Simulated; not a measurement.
# Sr3As3Y3, r2SCAN with spin-orbit coupling: a self-consistent calculation at fixed positions

Program: an electronic-structure code (development build), plane waves with its own PAW datasets. The cell is a known structure type with other elements put in, at an estimated volume. It was generated, and needn't be a real material.

## Input

Lengths are in Å, energies in eV and positions fractional. Keys for the starting density, mixing and convergence are left out.

```yaml
crystal:
  lattice:
    - [4.077673, 7.062734, 0.0]
    - [-4.077673, 7.062734, 0.0]
    - [0.0, 0.0, 4.776122]
  atoms:
    - { symbol: Sr, position: [0.58365, 0.41635, 0.5] }
    - { symbol: Sr, position: [0.41635, 0.0, 0.5] }
    - { symbol: Sr, position: [0.0, 0.58365, 0.5] }
    - { symbol: As, position: [0.0, 0.0, 0.5] }
    - { symbol: As, position: [0.33333, 0.33334, 0.0] }
    - { symbol: As, position: [0.66667, 0.66666, 0.0] }
    - { symbol: "Y", position: [0.24098, 0.75902, 0.0] }
    - { symbol: "Y", position: [0.75902, 0.0, 0.0] }
    - { symbol: "Y", position: [0.0, 0.24098, 0.0] }
kpoints:
  mp_grid: { grid: [3, 3, 4], shift: [0.0, 0.0, 0.0] }
magnetization:
  noncollinear: true
  spin_orbit: true
scf:
  occupations: { method: fermi_dirac }
hamiltonian:
  pseudopotentials: { kind: paw_fr }
  xc: r2scan
basis:
  ecutwfc: 500
```

## Result

- Free energy: -36809.9286 eV per cell, -4089.9921 eV per atom (its zero depends on the PAW datasets)
- Energy extrapolated to zero smearing: -36809.7151 eV per cell
- Valence electrons: 108
- k-points at the start of the run: 9
- Spin: spinor wavefunctions, with every site's spin moment under 0.01 μB

Electrons near each atom are the smooth valence density's integral over a sphere (radii in Å: Sr 1.40, As 1.40, Y 1.40). The spheres may overlap, only waves up to 11 Å⁻¹ are summed, and the values aren't ionic charges.

| Atom | Electrons |
|---|---|
| Sr 1 | 8.02 |
| Sr 2 | 8.02 |
| Sr 3 | 8.02 |
| As 4 | 14.06 |
| As 5 | 14.02 |
| As 6 | 14.02 |
| Y 7 | 8.84 |
| Y 8 | 8.84 |
| Y 9 | 8.84 |

Long-wave Fourier components of the smooth valence density, as its integral over the cell times exp(-iG·r), in electrons:

| h k l | d, Å | Re | Im |
|---|---|---|---|
| 0 1 0 | 7.063 | 4.28 | 0.00 |
| 1 0 0 | 7.063 | 4.28 | 0.00 |
| 1 1 0 | 7.063 | 4.28 | 0.00 |
| 0 0 1 | 4.776 | 15.4 | 0.00 |
| 1 2 0 | 4.078 | 22.2 | 1.46 |
| 1 -1 0 | 4.078 | 22.2 | 1.46 |
| 2 1 0 | 4.078 | 22.2 | -1.46 |
| 0 1 1 | 3.956 | -11.6 | 0.00 |
| 0 1 -1 | 3.956 | -11.6 | 0.00 |
| 1 0 1 | 3.956 | -11.6 | 0.00 |
| 1 0 -1 | 3.956 | -11.6 | 0.00 |
| 1 1 1 | 3.956 | -11.6 | 0.00 |
| 1 1 -1 | 3.956 | -11.6 | 0.00 |
| 0 2 0 | 3.531 | 4.78 | 0.00 |

A later search on this cell and these settings reached a state 97 meV per atom lower, so the state above isn't the ground state.
